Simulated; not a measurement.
# CrF6Mg, r2SCAN with spin-orbit coupling: a self-consistent calculation at fixed positions

Program: an electronic-structure code (development build), plane waves with its own PAW datasets. The cell is strained, with displaced atoms. It was generated, and needn't be a real material.

## Input

Lengths are in Å, energies in eV and positions fractional. Keys for the starting density, mixing and convergence are left out.

```yaml
crystal:
  lattice:
    - [5.107072, 0.102758, -0.014033]
    - [-2.464545, 4.256728, -0.013307]
    - [-0.071404, -2.892263, 4.292443]
  atoms:
    - { symbol: Cr, position: [0.989936, 0.959844, 0.002776], spin: 3, spin_axis: [0.99979, 0.02012, -0.00275] }
    - { symbol: F, position: [0.24806, 0.870354, 0.753674] }
    - { symbol: F, position: [0.863275, 0.172737, 0.787931] }
    - { symbol: F, position: [0.675059, 0.552546, 0.745107] }
    - { symbol: F, position: [0.722844, 0.060637, 0.203331] }
    - { symbol: F, position: [0.12845, 0.85892, 0.229845] }
    - { symbol: F, position: [0.326291, 0.44454, 0.205341] }
    - { symbol: Mg, position: [0.493714, 0.009229, 0.518065] }
kpoints:
  mp_grid: { grid: [4, 5, 4], shift: [0.0, 0.0, 0.5] }
magnetization:
  noncollinear: true
  spin_orbit: true
scf:
  occupations: { method: fermi_dirac }
hamiltonian:
  pseudopotentials: { kind: paw_fr }
  xc: r2scan
basis:
  ecutwfc: 500
```

## Result

- Free energy: -10172.8733 eV per cell, -1271.6092 eV per atom (its zero depends on the PAW datasets)
- Energy extrapolated to zero smearing: -10172.8686 eV per cell
- Valence electrons: 66
- k-points at the start of the run: 80
- Spin: spinor wavefunctions
- Total spin moment of the cell: about (2.0, 0.0, 0.0) μB

Electrons near each atom are the smooth valence density's integral over a sphere (radii in Å: Cr 1.40, F 0.96, Mg 1.40). The spheres may overlap, only waves up to 11 Å⁻¹ are summed, and the values aren't ionic charges. The spin moments are the program's own, under a smooth weight round each atom that overlaps its neighbours', so an atom can show some of a neighbour's spin and they needn't add up to the total.

| Atom | Electrons | Spin moment (x, y, z), μB |
|---|---|---|
| Cr 1 | 15.70 | 1.76, 0.04, -0.01 |
| F 2 | 6.78 | 0.14, 0.00, 0.00 |
| F 3 | 6.76 | 0.03, 0.00, 0.00 |
| F 4 | 6.88 | 0.27, 0.01, 0.00 |
| F 5 | 6.76 | 0.19, 0.00, 0.00 |
| F 6 | 6.80 | 0.19, 0.00, 0.00 |
| F 7 | 6.76 | 0.12, 0.00, 0.00 |
| Mg 8 | 10.05 | 0.00, 0.00, 0.00 |

Long-wave Fourier components of the smooth valence density, as its integral over the cell times exp(-iG·r), in electrons:

| h k l | d, Å | Re | Im |
|---|---|---|---|
| 0 0 1 | 4.279 | 8.67 | 1.15 |
| 1 0 0 | 4.210 | 4.54 | 0.53 |
| 0 1 -1 | 4.093 | 4.56 | 2.94 |
| 1 -1 0 | 4.089 | 0.72 | -2.11 |
| 1 0 -1 | 3.685 | 25.4 | 1.68 |
| 1 -1 1 | 3.581 | 22.5 | -1.72 |
| 0 1 0 | 3.560 | 22.1 | 3.33 |
| 1 0 1 | 2.595 | 8.92 | 0.86 |
| 0 1 -2 | 2.584 | 9.65 | 0.79 |
| 1 -1 -1 | 2.575 | 9.26 | 4.93 |
| 2 -1 0 | 2.552 | 1.38 | -1.27 |
| 1 1 -1 | 2.546 | -2.57 | 3.36 |
| 1 -2 1 | 2.459 | 5.27 | -5.09 |
| 1 0 -2 | 2.236 | 1.61 | -2.82 |

This state isn't known to be the ground state.
